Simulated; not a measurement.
# RbIrF6Cs2, PBE: a self-consistent calculation at fixed positions

Program: an electronic-structure code (development build), plane waves with its own PAW datasets. The cell is a known structure type with other elements put in, then strained and with its atoms displaced. It was generated, and needn't be a real material.

## Input

Lengths are in Å, energies in eV and positions fractional. Keys for the starting density, mixing and convergence are left out.

```yaml
crystal:
  lattice:
    - [-0.026299, 4.469692, 4.540505]
    - [4.491463, -0.014832, 4.529038]
    - [4.527508, 4.49427, -0.050876]
  atoms:
    - { symbol: Rb, position: [0.495884, 0.503355, 0.488656] }
    - { symbol: Ir, position: [0.994003, 0.002078, 0.993989] }
    - { symbol: F, position: [0.78352, 0.198678, 0.225643] }
    - { symbol: F, position: [0.218254, 0.789471, 0.207806] }
    - { symbol: F, position: [0.224928, 0.773919, 0.782372] }
    - { symbol: F, position: [0.791717, 0.210781, 0.769173] }
    - { symbol: F, position: [0.201669, 0.213414, 0.786387] }
    - { symbol: F, position: [0.789371, 0.778537, 0.214409] }
    - { symbol: Cs, position: [0.258852, 0.237278, 0.251676] }
    - { symbol: Cs, position: [0.742555, 0.749099, 0.745658] }
kpoints:
  mp_grid: { grid: [4, 4, 4], shift: [0.5, 0.5, 0.0] }
magnetization:
  spin_polarized: false
scf:
  occupations: { method: fermi_dirac }
  lower_state_search: "off"
hamiltonian:
  pseudopotentials: { kind: paw }
  xc: pbe
basis:
  ecutwfc: 420
```

## Result

- Free energy: -31399.6568 eV per cell, -3139.9657 eV per atom (its zero depends on the PAW datasets)
- Energy extrapolated to zero smearing: -31399.6568 eV per cell
- Valence electrons: 86
- k-points at the start of the run: 32
- Spin: not polarised

Electrons near each atom are the smooth valence density's integral over a sphere (radii in Å: Rb 1.40, Ir 1.40, F 0.96, Cs 1.40). The spheres may overlap, only waves up to 11 Å⁻¹ are summed, and the values aren't ionic charges.

| Atom | Electrons |
|---|---|
| Rb 1 | 7.56 |
| Ir 2 | 16.76 |
| F 3 | 6.75 |
| F 4 | 6.75 |
| F 5 | 6.73 |
| F 6 | 6.76 |
| F 7 | 6.77 |
| F 8 | 6.75 |
| Cs 9 | 6.70 |
| Cs 10 | 6.70 |

Long-wave Fourier components of the smooth valence density, as its integral over the cell times exp(-iG·r), in electrons:

| h k l | d, Å | Re | Im |
|---|---|---|---|
| 0 0 1 | 5.266 | 14.7 | 0.16 |
| 1 0 0 | 5.228 | 15.5 | 0.29 |
| 0 1 0 | 5.211 | 16.5 | 0.33 |
| 1 1 1 | 5.189 | 16.1 | 0.75 |
| 1 1 0 | 4.560 | 22.7 | -0.31 |
| 0 1 1 | 4.522 | 22.3 | 0.58 |
| 1 0 1 | 4.489 | 22.3 | 0.72 |
| 1 0 -1 | 3.233 | 12.6 | -1.77 |
| 0 1 -1 | 3.213 | 12.4 | 1.02 |
| 1 1 2 | 3.189 | 11.9 | 1.34 |
| 1 2 1 | 3.189 | 12.7 | -0.18 |
| 2 1 1 | 3.185 | 12.6 | 1.01 |
| 1 -1 0 | 3.183 | 12.5 | 1.93 |
| 1 1 -1 | 2.761 | 2.04 | -0.36 |

This state isn't known to be the ground state.
